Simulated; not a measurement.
# Ho2Se4Na2, PBE: a self-consistent calculation at fixed positions

Program: an electronic-structure code (development build), plane waves with its own PAW datasets. The cell is a known structure type with other elements put in, at an estimated volume. It was generated, and needn't be a real material.

## Input

Lengths are in Å, energies in eV and positions fractional. Keys for the starting density, mixing and convergence are left out.

```yaml
crystal:
  lattice:
    - [0.0, 7.12033505, 0.0]
    - [4.11092825, 0.0, 0.0]
    - [0.0, -2.37344134, 6.87411]
  atoms:
    - { symbol: Ho, position: [0.0, 0.0, 0.0], spin: 4.0 }
    - { symbol: Ho, position: [0.5, 0.5, 0.0], spin: -4.0 }
    - { symbol: Se, position: [0.25749, 0.0, 0.77247], spin: 0.0 }
    - { symbol: Se, position: [0.75749, 0.5, 0.77247], spin: 0.0 }
    - { symbol: Se, position: [0.24251, 0.5, 0.22753], spin: 0.0 }
    - { symbol: Se, position: [0.74251, 0.0, 0.22753], spin: 0.0 }
    - { symbol: Na, position: [0.0, 0.5, 0.5], spin: 0.0 }
    - { symbol: Na, position: [0.5, 0.0, 0.5], spin: 0.0 }
kpoints:
  mp_grid: { grid: [3, 5, 3], shift: [0.0, 0.5, 0.5] }
magnetization:
  spin_polarized: true
scf:
  occupations: { method: fermi_dirac, width: 0.028 }
hamiltonian:
  pseudopotentials: { kind: paw }
  xc: pbe
total_charge: -2
basis:
  ecutwfc: 420
```

## Result

- Free energy: -47482.2477 eV per cell, -5935.2810 eV per atom (its zero depends on the PAW datasets)
- Energy extrapolated to zero smearing: -47482.2413 eV per cell
- Valence electrons: 126
- k-points at the start of the run: 15
- Spin: collinear
- Total spin moment of the cell: about 0.0 μB

Electrons near each atom are the smooth valence density's integral over a sphere (radii in Å: Ho 1.40, Se 1.40, Na 1.40). The spheres may overlap, only waves up to 11 Å⁻¹ are summed, and the values aren't ionic charges. The spin moments are the program's own, from other spheres that don't overlap.

| Atom | Electrons | Spin moment, μB |
|---|---|---|
| Ho 1 | 19.12 | 3.22 |
| Ho 2 | 19.12 | -3.22 |
| Se 3 | 15.24 | 0.00 |
| Se 4 | 15.24 | 0.00 |
| Se 5 | 15.24 | 0.00 |
| Se 6 | 15.24 | 0.00 |
| Na 7 | 8.30 | 0.00 |
| Na 8 | 8.30 | 0.00 |

Long-wave Fourier components of the smooth valence density, as its integral over the cell times exp(-iG·r), in electrons:

| h k l | d, Å | Re | Im |
|---|---|---|---|
| 0 0 1 | 6.874 | 29.7 | 0.00 |
| 1 1 0 | 3.508 | 13.7 | 0.00 |
| 1 -1 0 | 3.508 | 13.7 | 0.00 |
| 2 0 -1 | 3.508 | 13.7 | 0.00 |
| 0 0 2 | 3.437 | -2.16 | 0.00 |
| 2 0 0 | 3.365 | -3.74 | 0.00 |
| 1 1 -1 | 3.365 | -3.74 | 0.00 |
| 1 -1 -1 | 3.365 | -3.74 | 0.00 |
| 1 1 1 | 2.930 | 82.3 | 0.00 |
| 1 -1 1 | 2.930 | 82.3 | 0.00 |
| 2 0 -2 | 2.930 | 82.3 | 0.00 |
| 2 0 1 | 2.695 | 3.14 | 0.00 |
| 1 1 -2 | 2.695 | 3.14 | 0.00 |
| 1 -1 -2 | 2.695 | 3.14 | 0.00 |

This state isn't known to be the ground state. An open f shell has many self-consistent states, and a run often ends in a higher one.
